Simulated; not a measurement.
# BaRbF4, r2SCAN: a self-consistent calculation at fixed positions

Program: an electronic-structure code (development build), plane waves with its own PAW datasets. The cell is a crystal's, with a point defect. It was generated, and needn't be a real material.

## Input

Lengths are in Å, energies in eV and positions fractional. Keys for the starting density, mixing and convergence are left out.

```yaml
crystal:
  lattice:
    - [-3.236006, 6.471534, 3.235334]
    - [3.236487, -1.4e-05, 3.235843]
    - [3.236331, 3.235859, 0.000142]
  atoms:
    - { symbol: Ba, position: [0.997913, 0.988416, 0.033516] }
    - { symbol: Rb, position: [0.486361, 0.508554, 0.00638] }
    - { symbol: F, position: [0.129893, 0.346046, 0.284788] }
    - { symbol: F, position: [0.617324, 0.863133, 0.256908] }
    - { symbol: F, position: [0.353659, 0.124738, 0.753007] }
    - { symbol: F, position: [0.880198, 0.597302, 0.735355] }
kpoints:
  mp_grid: { grid: [3, 5, 5], shift: [0.0, 0.0, 0.0] }
magnetization:
  spin_polarized: false
scf:
  occupations: { method: gaussian, width: 0.0427 }
  lower_state_search: "off"
hamiltonian:
  pseudopotentials: { kind: paw }
  xc: r2scan
basis:
  ecutwfc: 500
```

## Result

- Free energy: -12487.1716 eV per cell, -2081.1953 eV per atom (its zero depends on the PAW datasets)
- Energy extrapolated to zero smearing: -12487.1561 eV per cell
- Valence electrons: 47
- k-points at the start of the run: 38
- Spin: not polarised

Electrons near each atom are the smooth valence density's integral over a sphere (radii in Å: Ba 1.40, Rb 1.40, F 0.96). The spheres may overlap, only waves up to 11 Å⁻¹ are summed, and the values aren't ionic charges.

| Atom | Electrons |
|---|---|
| Ba 1 | 7.29 |
| Rb 2 | 7.48 |
| F 3 | 6.65 |
| F 4 | 6.56 |
| F 5 | 6.58 |
| F 6 | 6.66 |

Long-wave Fourier components of the smooth valence density, as its integral over the cell times exp(-iG·r), in electrons:

| h k l | d, Å | Re | Im |
|---|---|---|---|
| 1 0 0 | 7.473 | 0.77 | -1.71 |
| 0 1 1 | 3.903 | 1.12 | -0.97 |
| 1 0 1 | 3.903 | -1.41 | 0.27 |
| 0 1 0 | 3.903 | -0.72 | -0.56 |
| 1 -1 0 | 3.737 | 11.1 | 0.47 |
| 1 1 1 | 3.737 | 12.2 | -0.47 |
| 0 0 1 | 3.736 | 7.98 | -1.06 |
| 2 0 0 | 3.736 | 9.06 | 0.85 |
| 1 -1 -1 | 3.236 | -14.2 | 2.12 |
| 2 0 1 | 3.236 | -14.2 | -0.40 |
| 1 1 0 | 3.236 | -14.3 | -2.68 |
| 2 -1 0 | 2.970 | -1.57 | -4.19 |
| 1 0 -1 | 2.969 | -2.21 | -0.53 |
| 2 1 1 | 2.969 | 0.07 | -1.77 |

This state isn't known to be the ground state.
